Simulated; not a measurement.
# Sb4Br4S4, r2SCAN: a self-consistent calculation at fixed positions

Program: an electronic-structure code (development build), plane waves with its own PAW datasets. The cell is a slab in vacuum. It was generated, and needn't be a real material.

## Input

Lengths are in Å, energies in eV and positions fractional. Keys for the starting density, mixing and convergence are left out.

```yaml
crystal:
  lattice:
    - [8.451937, 0.0, 0.0]
    - [-0.030814, 10.051393, 0.0]
    - [0.0, 0.0, 19.24109577]
  atoms:
    - { symbol: Sb, position: [0.121426, 0.132132, 0.55203383] }
    - { symbol: Sb, position: [0.867341, 0.864045, 0.44176278] }
    - { symbol: Sb, position: [0.609477, 0.37242, 0.54744458] }
    - { symbol: Sb, position: [0.381065, 0.630302, 0.45275064] }
    - { symbol: Br, position: [0.514642, 0.820076, 0.54638228] }
    - { symbol: Br, position: [0.489492, 0.170584, 0.45276788] }
    - { symbol: Br, position: [0.998318, 0.683024, 0.55823722] }
    - { symbol: Br, position: [0.972401, 0.328583, 0.44984036] }
    - { symbol: S, position: [0.823627, 0.029994, 0.55087772] }
    - { symbol: S, position: [0.159831, 0.953462, 0.44714393] }
    - { symbol: S, position: [0.344247, 0.446757, 0.54964574] }
    - { symbol: S, position: [0.654189, 0.54565, 0.44818208] }
kpoints:
  mp_grid: { grid: [2, 2, 1], shift: [0.0, 0.0, 0.0] }
magnetization:
  spin_polarized: false
scf:
  occupations: { method: fermi_dirac }
  lower_state_search: "off"
hamiltonian:
  pseudopotentials: { kind: paw }
  xc: r2scan
efield:
  axis: 3
  dipole_correction: true
  amplitude: -0.083
basis:
  ecutwfc: 500
```

## Result

- Free energy: -40791.6687 eV per cell, -3399.3057 eV per atom (its zero depends on the PAW datasets)
- Energy extrapolated to zero smearing: -40791.6670 eV per cell
- Valence electrons: 112
- k-points at the start of the run: 4
- Spin: not polarised

Electrons near each atom are the smooth valence density's integral over a sphere (radii in Å: Sb 1.40, Br 1.40, S 1.32). The spheres may overlap, only waves up to 11 Å⁻¹ are summed, and the values aren't ionic charges.

| Atom | Electrons |
|---|---|
| Sb 1 | 12.67 |
| Sb 2 | 12.69 |
| Sb 3 | 12.87 |
| Sb 4 | 12.80 |
| Br 5 | 5.97 |
| Br 6 | 5.96 |
| Br 7 | 5.94 |
| Br 8 | 5.94 |
| S 9 | 5.06 |
| S 10 | 5.08 |
| S 11 | 5.27 |
| S 12 | 5.22 |

Long-wave Fourier components of the smooth valence density, as its integral over the cell times exp(-iG·r), in electrons:

| h k l | d, Å | Re | Im |
|---|---|---|---|
| 0 0 1 | 19.241 | -104 | -0.32 |
| 0 1 0 | 10.051 | -0.34 | 1.07 |
| 0 0 2 | 9.620 | 83.3 | 0.51 |
| 0 1 1 | 8.909 | 7.69 | -1.12 |
| 0 1 -1 | 8.909 | -6.59 | -0.41 |
| 1 0 0 | 8.452 | -2.25 | 1.66 |
| 1 0 1 | 7.738 | 3.72 | -1.43 |
| 1 0 -1 | 7.738 | 1.47 | -1.38 |
| 0 1 2 | 6.950 | -14.3 | 0.51 |
| 0 1 -2 | 6.950 | 12.2 | -0.56 |
| 1 -1 0 | 6.479 | 27.0 | -0.16 |
| 1 1 0 | 6.459 | 23.1 | 0.96 |
| 0 0 3 | 6.414 | -54.3 | -0.49 |
| 1 0 2 | 6.350 | -5.36 | 0.79 |

This state isn't known to be the ground state.
